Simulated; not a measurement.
# Yb2Ir4, a composed functional: a self-consistent calculation at fixed positions

Program: an electronic-structure code (development build), plane waves with its own PAW datasets. The cell is a known structure type with other elements put in, at an estimated volume. It was generated, and needn't be a real material.

## Input

Lengths are in Å, energies in eV and positions fractional. Keys for the starting density, mixing and convergence are left out.

```yaml
crystal:
  lattice:
    - [0.0, 3.63857, 3.63857]
    - [3.63857, 0.0, 3.63857]
    - [3.63857, 3.63857, 0.0]
  atoms:
    - { symbol: Yb, position: [0.0, 0.0, 0.0] }
    - { symbol: Yb, position: [0.25, 0.25, 0.25] }
    - { symbol: Ir, position: [0.625, 0.625, 0.625] }
    - { symbol: Ir, position: [0.125, 0.625, 0.625] }
    - { symbol: Ir, position: [0.625, 0.625, 0.125] }
    - { symbol: Ir, position: [0.625, 0.125, 0.625] }
kpoints:
  mp_grid: { grid: [3, 3, 3], shift: [0, 0, 0] }
magnetization:
  spin_polarized: false
scf:
  occupations: { method: cold, width: 0.0136 }
hamiltonian:
  pseudopotentials: { kind: paw }
  xc:
    exchange: hjs_pbesol
    correlation: pbesol
    exx: { coeff: 0.225, omega: 0.202 }
basis:
  ecutwfc: 420
```

## Result

The hybrid ran on the mesh above. Its free energy and density were then corrected to a 4×4×4 mesh, by adding the change that a PBEsol run showed between the two meshes.

- Free energy: -74737.0198 eV per cell, -12456.1700 eV per atom (its zero depends on the PAW datasets)
- Valence electrons: 116
- Spin: not polarised

Electrons near each atom are the smooth valence density's integral over a sphere (radii in Å: Yb 1.40, Ir 1.40). The spheres may overlap, only waves up to 11 Å⁻¹ are summed, and the values aren't ionic charges.

| Atom | Electrons |
|---|---|
| Yb 1 | 22.37 |
| Yb 2 | 22.37 |
| Ir 3 | 16.43 |
| Ir 4 | 16.43 |
| Ir 5 | 16.43 |
| Ir 6 | 16.43 |

Long-wave Fourier components of the smooth valence density, as its integral over the cell times exp(-iG·r), in electrons:

| h k l | d, Å | Re | Im |
|---|---|---|---|
| 0 0 1 | 4.202 | 1.32 | -1.32 |
| 0 1 0 | 4.202 | 1.32 | -1.32 |
| 1 0 0 | 4.202 | 1.32 | -1.32 |
| 1 1 1 | 4.202 | 1.32 | 1.32 |
| 0 1 -1 | 2.573 | 29.7 | 0.00 |
| 1 0 -1 | 2.573 | 29.7 | 0.00 |
| 1 1 2 | 2.573 | 29.7 | 0.00 |
| 1 2 1 | 2.573 | 29.7 | 0.00 |
| 1 -1 0 | 2.573 | 29.7 | 0.00 |
| 2 1 1 | 2.573 | 29.7 | 0.00 |
| 0 1 2 | 2.194 | 22.5 | 22.5 |
| 0 2 1 | 2.194 | 22.5 | 22.5 |
| 1 0 2 | 2.194 | 22.5 | 22.5 |
| 1 1 -1 | 2.194 | 22.6 | -22.6 |

This state isn't known to be the ground state.
